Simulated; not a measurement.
# NiNC2S2, B3LYP: a self-consistent calculation at fixed positions

Program: an electronic-structure code (development build), plane waves with its own PAW datasets. The cell is a crystal's, with a point defect. It was generated, and needn't be a real material.

## Input

Lengths are in Å, energies in eV and positions fractional. Keys for the starting density, mixing and convergence are left out.

```yaml
crystal:
  lattice:
    - [-0.017906, 3.78656, -0.013783]
    - [5.403813, -1.919274, 0.005646]
    - [1.905311, 0.013209, -6.014126]
  atoms:
    - { symbol: Ni, position: [0.966568, 0.9876, 0.016486], spin: 2.0 }
    - { symbol: "N", position: [0.138222, 0.262139, 0.168546] }
    - { symbol: C, position: [0.762034, 0.527702, 0.789741] }
    - { symbol: C, position: [0.2587, 0.484167, 0.195338] }
    - { symbol: S, position: [0.633055, 0.233663, 0.762538] }
    - { symbol: S, position: [0.385469, 0.763425, 0.249387] }
kpoints:
  mp_grid: { grid: [3, 2, 2], shift: [0, 0, 0] }
magnetization:
  spin_polarized: true
scf:
  occupations: { method: methfessel_paxton, width: 0.0885 }
hamiltonian:
  pseudopotentials: { kind: paw }
  xc: b3lyp
basis:
  ecutwfc: 420
```

## Result

The hybrid ran on the mesh above. Its free energy and density were then corrected to a 5×4×3 mesh, by adding the change that a BLYP run showed between the two meshes.

- Free energy: -8544.7290 eV per cell, -1424.1215 eV per atom (its zero depends on the PAW datasets)
- Valence electrons: 43
- k-points at the start of the run: 8
- Spin: collinear
- Total spin moment of the cell: about 1.0 μB

Electrons near each atom are the smooth valence density's integral over a sphere (radii in Å: Ni 1.38, N 1.02, C 1.06, S 1.32). The spheres may overlap, only waves up to 11 Å⁻¹ are summed, and the values aren't ionic charges. The spin moments are the program's own, from other spheres that don't overlap.

| Atom | Electrons | Spin moment, μB |
|---|---|---|
| Ni 1 | 17.32 | 1.19 |
| N 2 | 5.14 | 0.04 |
| C 3 | 3.50 | -0.20 |
| C 4 | 4.51 | -0.01 |
| S 5 | 5.61 | 0.04 |
| S 6 | 5.69 | 0.02 |

Long-wave Fourier components of the smooth valence density, as its integral over the cell times exp(-iG·r), in electrons:

| h k l | d, Å | Re | Im |
|---|---|---|---|
| 0 0 1 | 6.014 | 21.0 | -5.58 |
| 0 1 0 | 5.142 | 10.1 | -2.80 |
| 0 1 1 | 4.667 | 17.6 | -2.60 |
| 1 -1 0 | 3.566 | 12.8 | 4.89 |
| 1 0 0 | 3.540 | 12.1 | 0.49 |
| 0 1 -1 | 3.430 | 10.2 | 0.39 |
| 1 0 1 | 3.211 | 3.97 | -1.33 |
| 1 -1 -1 | 3.208 | 4.38 | 7.10 |
| 0 1 2 | 3.024 | 14.1 | 0.24 |
| 0 0 2 | 3.007 | 2.77 | -5.65 |
| 1 -1 1 | 2.944 | 23.7 | -0.72 |
| 1 0 -1 | 2.913 | 23.3 | 4.27 |
| 0 2 1 | 2.674 | 14.4 | 3.44 |
| 0 2 0 | 2.571 | 8.95 | 2.04 |

This state isn't known to be the ground state.
